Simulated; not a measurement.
# Co3TbGa2, PBE: a self-consistent calculation at fixed positions

Program: an electronic-structure code (development build), plane waves with its own PAW datasets. The cell matches entry 1524349 of the Crystallography Open Database, at 1.000 times its volume per atom.

## Input

Lengths are in Å, energies in eV and positions fractional. Keys for the starting density, mixing and convergence are left out.

```yaml
crystal:
  lattice:
    - [4.406351, 7.632021, 0.0]
    - [-4.406351, 7.632021, 0.0]
    - [0.0, 0.0, 4.062862]
  atoms:
    - { symbol: Co, position: [0.5, 0.5, 0.5] }
    - { symbol: Co, position: [0.5, 0.0, 0.5] }
    - { symbol: Co, position: [1.0, 0.5, 0.5] }
    - { symbol: Tb, position: [0.0, 0.0, 0.0] }
    - { symbol: Ga, position: [0.3333, 0.3334, 0.0] }
    - { symbol: Ga, position: [0.6666, 0.6667, 0.0] }
kpoints:
  mp_grid: { grid: [3, 3, 5], shift: [0.0, 0.0, 0.5] }
magnetization:
  spin_polarized: false
scf:
  occupations: { method: fermi_dirac }
  lower_state_search: "off"
hamiltonian:
  pseudopotentials: { kind: paw }
  xc: pbe
basis:
  ecutwfc: 420
```

## Result

- Free energy: -32868.9885 eV per cell, -5478.1647 eV per atom (its zero depends on the PAW datasets)
- Energy extrapolated to zero smearing: -32868.0589 eV per cell
- Valence electrons: 96
- k-points at the start of the run: 12
- Spin: not polarised

Electrons near each atom are the smooth valence density's integral over a sphere (radii in Å: Co 1.39, Tb 1.40, Ga 1.40). The spheres may overlap, only waves up to 11 Å⁻¹ are summed, and the values aren't ionic charges.

| Atom | Electrons |
|---|---|
| Co 1 | 15.80 |
| Co 2 | 15.80 |
| Co 3 | 15.80 |
| Tb 4 | 16.68 |
| Ga 5 | 11.49 |
| Ga 6 | 11.49 |

Long-wave Fourier components of the smooth valence density, as its integral over the cell times exp(-iG·r), in electrons:

| h k l | d, Å | Re | Im |
|---|---|---|---|
| 0 1 0 | 7.632 | -11.2 | 0.00 |
| 1 0 0 | 7.632 | -11.2 | 0.00 |
| 1 1 0 | 7.632 | -11.2 | 0.00 |
| 1 -1 0 | 4.406 | 21.2 | 0.01 |
| 1 2 0 | 4.406 | 21.2 | -0.01 |
| 2 1 0 | 4.406 | 21.2 | 0.01 |
| 0 0 1 | 4.063 | -8.16 | 0.00 |
| 0 2 0 | 3.816 | 45.2 | 0.01 |
| 2 0 0 | 3.816 | 45.2 | -0.01 |
| 2 2 0 | 3.816 | 45.2 | 0.00 |
| 0 1 1 | 3.586 | 16.7 | 0.00 |
| 0 1 -1 | 3.586 | 16.7 | 0.00 |
| 1 0 1 | 3.586 | 16.7 | 0.00 |
| 1 0 -1 | 3.586 | 16.7 | 0.00 |

This state isn't known to be the ground state.
